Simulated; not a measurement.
# O12Ge4Mn4, PBE +U: a self-consistent calculation at fixed positions

Program: an electronic-structure code (development build), plane waves with its own PAW datasets. The cell is a known structure type with other elements put in, at an estimated volume. It was generated, and needn't be a real material.

## Input

Lengths are in Å, energies in eV and positions fractional. Keys for the starting density, mixing and convergence are left out.

```yaml
crystal:
  lattice:
    - [4.77338394, 0.0, 0.0]
    - [0.0, 8.40552178, 0.0]
    - [0.0, 0.0, 5.83722311]
  atoms:
    - { symbol: O, position: [0.87, 0.25, 0.0], spin: 0.0 }
    - { symbol: O, position: [0.87, 0.25, 0.5], spin: 0.0 }
    - { symbol: O, position: [0.13, 0.75, 0.0], spin: 0.0 }
    - { symbol: O, position: [0.13, 0.75, 0.5], spin: 0.0 }
    - { symbol: O, position: [0.2813, 0.0838, 0.25], spin: 0.0 }
    - { symbol: O, position: [0.2813, 0.0838, 0.75], spin: 0.0 }
    - { symbol: O, position: [0.7187, 0.9162, 0.25], spin: 0.0 }
    - { symbol: O, position: [0.7187, 0.9162, 0.75], spin: 0.0 }
    - { symbol: O, position: [0.2813, 0.4162, 0.25], spin: 0.0 }
    - { symbol: O, position: [0.2813, 0.4162, 0.75], spin: 0.0 }
    - { symbol: O, position: [0.7187, 0.5838, 0.25], spin: 0.0 }
    - { symbol: O, position: [0.7187, 0.5838, 0.75], spin: 0.0 }
    - { symbol: Ge, position: [0.0743, 0.25, 0.25], spin: 0.0 }
    - { symbol: Ge, position: [0.0743, 0.25, 0.75], spin: 0.0 }
    - { symbol: Ge, position: [0.9257, 0.75, 0.25], spin: 0.0 }
    - { symbol: Ge, position: [0.9257, 0.75, 0.75], spin: 0.0 }
    - { symbol: Mn, position: [0.5, 0.0, 0.0], spin: 4.5 }
    - { symbol: Mn, position: [0.5, 0.0, 0.5], spin: 4.5 }
    - { symbol: Mn, position: [0.5, 0.5, 0.0], spin: -4.5 }
    - { symbol: Mn, position: [0.5, 0.5, 0.5], spin: -4.5 }
kpoints:
  mp_grid: { grid: [4, 2, 3], shift: [0.5, 0.5, 0.0] }
magnetization:
  spin_polarized: true
scf:
  occupations: { method: fermi_dirac }
hamiltonian:
  pseudopotentials: { kind: paw }
  xc: pbe
  hubbard:
    projectors: all-electron-ortho-atomic
    sites: [{ species: Mn, l: d, u_eff: 4.01 }]
basis:
  ecutwfc: 420
```

## Result

- Free energy: -39577.8622 eV per cell, -1978.8931 eV per atom (its zero depends on the PAW datasets)
- Energy extrapolated to zero smearing: -39577.8391 eV per cell
- Valence electrons: 188
- k-points at the start of the run: 8
- Spin: collinear
- Total spin moment of the cell: about 0.0 μB

Electrons near each atom are the smooth valence density's integral over a sphere (radii in Å: O 0.95, Ge 1.40, Mn 1.40). The spheres may overlap, only waves up to 11 Å⁻¹ are summed, and the values aren't ionic charges. The spin moments are the program's own, from other spheres that don't overlap.

| Atom | Electrons | Spin moment, μB |
|---|---|---|
| O 1 | 5.83 | 0.00 |
| O 2 | 5.83 | 0.00 |
| O 3 | 5.83 | 0.00 |
| O 4 | 5.83 | 0.00 |
| O 5 | 5.91 | 0.04 |
| O 6 | 5.91 | 0.04 |
| O 7 | 5.91 | 0.04 |
| O 8 | 5.91 | 0.04 |
| O 9 | 5.91 | -0.04 |
| O 10 | 5.91 | -0.04 |
| O 11 | 5.91 | -0.04 |
| O 12 | 5.91 | -0.04 |
| Ge 13 | 15.31 | 0.00 |
| Ge 14 | 15.31 | 0.00 |
| Ge 15 | 15.31 | 0.00 |
| Ge 16 | 15.31 | 0.00 |
| Mn 17 | 14.95 | 3.88 |
| Mn 18 | 14.95 | 3.88 |
| Mn 19 | 14.95 | -3.88 |
| Mn 20 | 14.95 | -3.88 |

Long-wave Fourier components of the smooth valence density, as its integral over the cell times exp(-iG·r), in electrons:

| h k l | d, Å | Re | Im |
|---|---|---|---|
| 1 0 0 | 4.773 | -2.75 | 0.00 |
| 0 2 0 | 4.203 | 4.27 | 0.00 |
| 1 1 0 | 4.151 | -25.4 | 0.00 |
| 1 -1 0 | 4.151 | 25.4 | 0.00 |
| 1 2 0 | 3.154 | -93.3 | 0.00 |
| 1 -2 0 | 3.154 | -93.3 | 0.00 |
| 0 0 2 | 2.919 | -14.7 | 0.00 |
| 1 0 2 | 2.490 | -50.1 | 0.00 |
| 1 0 -2 | 2.490 | -50.1 | 0.00 |
| 1 3 0 | 2.416 | -26.2 | 0.00 |
| 1 -3 0 | 2.416 | 26.2 | 0.00 |
| 0 2 2 | 2.397 | 38.9 | 0.00 |
| 0 2 -2 | 2.397 | 38.9 | 0.00 |
| 1 1 2 | 2.388 | 41.1 | 0.00 |

This state isn't known to be the ground state.
